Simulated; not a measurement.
# CsCd4As3, a composed functional: a self-consistent calculation at fixed positions

Program: an electronic-structure code (development build), plane waves with its own PAW datasets. The cell is strained, with displaced atoms. It was generated, and needn't be a real material.

## Input

Lengths are in Å, energies in eV and positions fractional. Keys for the starting density, mixing and convergence are left out.

```yaml
crystal:
  lattice:
    - [4.37682, -0.007777, 0.033253]
    - [-0.007777, 4.362071, 0.006415]
    - [0.07973, 0.01538, 10.33396]
  atoms:
    - { symbol: Cs, position: [0.006943, 0.000979, 0.501566] }
    - { symbol: Cd, position: [0.988693, 0.493932, 0.166401] }
    - { symbol: Cd, position: [0.479098, 0.985069, 0.165912] }
    - { symbol: Cd, position: [0.982537, 0.526695, 0.832448] }
    - { symbol: Cd, position: [0.504595, 0.987479, 0.83601] }
    - { symbol: As, position: [0.499718, 0.502728, 0.304725] }
    - { symbol: As, position: [0.499462, 0.488736, 0.698615] }
    - { symbol: As, position: [0.0395, 0.006257, 0.000676] }
kpoints:
  mp_grid: { grid: [4, 4, 2], shift: [0.0, 0.5, 0.0] }
magnetization:
  spin_polarized: false
scf:
  occupations: { method: fermi_dirac }
  lower_state_search: "off"
hamiltonian:
  pseudopotentials: { kind: paw }
  xc: { exchange: r2scan, correlation: pbe }
basis:
  ecutwfc: 500
```

## Result

- Free energy: -53351.4520 eV per cell, -6668.9315 eV per atom (its zero depends on the PAW datasets)
- Energy extrapolated to zero smearing: -53351.4517 eV per cell
- Valence electrons: 134
- k-points at the start of the run: 16
- Spin: not polarised

Electrons near each atom are the smooth valence density's integral over a sphere (radii in Å: Cs 1.40, Cd 1.40, As 1.40). The spheres may overlap, only waves up to 11 Å⁻¹ are summed, and the values aren't ionic charges.

| Atom | Electrons |
|---|---|
| Cs 1 | 6.72 |
| Cd 2 | 18.82 |
| Cd 3 | 18.85 |
| Cd 4 | 18.84 |
| Cd 5 | 18.85 |
| As 6 | 14.24 |
| As 7 | 14.26 |
| As 8 | 14.31 |

Long-wave Fourier components of the smooth valence density, as its integral over the cell times exp(-iG·r), in electrons:

| h k l | d, Å | Re | Im |
|---|---|---|---|
| 0 0 1 | 10.333 | 35.6 | 0.06 |
| 0 0 2 | 5.167 | -35.3 | 0.28 |
| 1 0 0 | 4.376 | -7.71 | -2.03 |
| 0 1 0 | 4.362 | -7.18 | 3.72 |
| 1 0 1 | 4.052 | 11.6 | -2.21 |
| 0 1 1 | 4.023 | 13.8 | 2.13 |
| 0 1 -1 | 4.014 | 17.0 | 2.14 |
| 1 0 -1 | 4.008 | 17.0 | -2.02 |
| 0 0 3 | 3.444 | -32.7 | -0.39 |
| 1 0 2 | 3.365 | 28.2 | -4.31 |
| 0 1 2 | 3.338 | 29.1 | -2.20 |
| 0 1 -2 | 3.328 | 34.9 | -2.04 |
| 1 0 -2 | 3.314 | 32.8 | -2.40 |
| 1 -1 0 | 3.095 | -20.4 | -6.04 |

This state isn't known to be the ground state.
